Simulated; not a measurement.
# FCs, LDA: a self-consistent calculation at fixed positions

Program: an electronic-structure code (development build), plane waves with its own PAW datasets. The system is an isolated atom, molecule or cluster in a periodic box.

## Input

Lengths are in Å, energies in eV and positions fractional. Keys for the starting density, mixing and convergence are left out.

```yaml
crystal:
  lattice:
    - [9.724055, 0.0, 0.0]
    - [0.0, 10.711561, 0.0]
    - [0.0, 0.0, 13.634816]
  atoms:
    - { symbol: F, position: [0.587183, 0.122519, 0.259269] }
    - { symbol: Cs, position: [0.500397, 0.986774, 0.985997] }
kpoints:
  mp_grid: { grid: [1, 1, 1], shift: [0.0, 0.0, 0.0] }
magnetization:
  spin_polarized: false
scf:
  occupations: { method: fermi_dirac }
  lower_state_search: "off"
hamiltonian:
  pseudopotentials: { kind: paw }
  xc: lda
basis:
  ecutwfc: 420
```

## Result

- Free energy: -6296.9134 eV per cell, -3148.4567 eV per atom (its zero depends on the PAW datasets)
- Energy extrapolated to zero smearing: -6296.8859 eV per cell
- Valence electrons: 16
- k-points at the start of the run: 1
- Spin: not polarised

Electrons near each atom are the smooth valence density's integral over a sphere (radii in Å: F 0.96, Cs 1.40). The spheres may overlap, only waves up to 11 Å⁻¹ are summed, and the values aren't ionic charges.

| Atom | Electrons |
|---|---|
| F 1 | 6.55 |
| Cs 2 | 6.65 |

Long-wave Fourier components of the smooth valence density, as its integral over the cell times exp(-iG·r), in electrons:

| h k l | d, Å | Re | Im |
|---|---|---|---|
| 0 0 1 | 13.635 | 7.31 | -6.98 |
| 0 1 0 | 10.712 | 13.0 | -4.65 |
| 1 0 0 | 9.724 | -13.9 | 3.94 |
| 0 1 1 | 8.423 | 1.60 | -3.81 |
| 0 1 -1 | 8.423 | 12.1 | 5.58 |
| 1 0 1 | 7.917 | -2.84 | 5.47 |
| 1 0 -1 | 7.917 | -10.5 | -5.86 |
| 1 1 0 | 7.200 | -8.69 | 6.51 |
| 1 -1 0 | 7.200 | -14.0 | -1.01 |
| 0 0 2 | 6.817 | -0.61 | 2.02 |
| 1 1 1 | 6.367 | 0.60 | 0.30 |
| 1 1 -1 | 6.367 | -13.4 | -2.13 |
| 1 -1 1 | 6.367 | -7.74 | 7.04 |
| 1 -1 -1 | 6.367 | -4.49 | -5.75 |

This state isn't known to be the ground state.
